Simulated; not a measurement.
# Cu4Nd2, a composed functional: a self-consistent calculation at fixed positions

Program: an electronic-structure code (development build), plane waves with its own PAW datasets. The cell is strained, with displaced atoms. It was generated, and needn't be a real material.

## Input

Lengths are in Å, energies in eV and positions fractional. Keys for the starting density, mixing and convergence are left out.

```yaml
crystal:
  lattice:
    - [-2.119512, 3.651405, 3.792124]
    - [4.613278, 0.081442, 0.143959]
    - [2.250149, 3.479921, -3.552384]
  atoms:
    - { symbol: Cu, position: [0.221899, 0.147235, 0.922464] }
    - { symbol: Cu, position: [0.584522, 0.193185, 0.258184] }
    - { symbol: Cu, position: [0.798404, 0.861534, 0.056614] }
    - { symbol: Cu, position: [0.383005, 0.78752, 0.730501] }
    - { symbol: Nd, position: [0.818601, 0.533895, 0.740564] }
    - { symbol: Nd, position: [0.225622, 0.445697, 0.303851] }
kpoints:
  mp_grid: { grid: [4, 5, 4], shift: [0.5, 0.0, 0.0] }
magnetization:
  spin_polarized: false
scf:
  occupations: { method: fermi_dirac }
  lower_state_search: standard
hamiltonian:
  pseudopotentials: { kind: paw }
  xc: { exchange: r2scan, correlation: pbe }
basis:
  ecutwfc: 500
```

## Result

- Free energy: -41205.0801 eV per cell, -6867.5133 eV per atom (its zero depends on the PAW datasets)
- Energy extrapolated to zero smearing: -41204.7132 eV per cell
- Valence electrons: 104
- k-points at the start of the run: 40
- Spin: not polarised

Electrons near each atom are the smooth valence density's integral over a sphere (radii in Å: Cu 1.40, Nd 1.40). The spheres may overlap, only waves up to 11 Å⁻¹ are summed, and the values aren't ionic charges.

| Atom | Electrons |
|---|---|
| Cu 1 | 18.58 |
| Cu 2 | 18.47 |
| Cu 3 | 18.53 |
| Cu 4 | 18.45 |
| Nd 5 | 11.51 |
| Nd 6 | 11.51 |

Long-wave Fourier components of the smooth valence density, as its integral over the cell times exp(-iG·r), in electrons:

| h k l | d, Å | Re | Im |
|---|---|---|---|
| 1 0 0 | 5.329 | -13.6 | -4.24 |
| 0 0 1 | 4.990 | 24.3 | 2.52 |
| 0 1 0 | 4.032 | 12.9 | -1.07 |
| 0 1 1 | 3.925 | -4.15 | -1.84 |
| 1 -1 -1 | 3.815 | 25.9 | -0.97 |
| 1 -1 0 | 3.809 | 3.15 | -2.07 |
| 1 0 -1 | 3.732 | -7.57 | -0.36 |
| 1 0 1 | 3.558 | 24.6 | 7.25 |
| 1 1 0 | 2.833 | -14.4 | 3.62 |
| 1 1 1 | 2.757 | 29.1 | 2.89 |
| 0 1 -1 | 2.688 | 37.4 | 1.02 |
| 2 0 0 | 2.664 | -25.1 | 7.32 |
| 2 -1 -1 | 2.645 | -23.3 | 3.40 |
| 2 -1 0 | 2.610 | 31.4 | 0.98 |

This state isn't known to be the ground state.
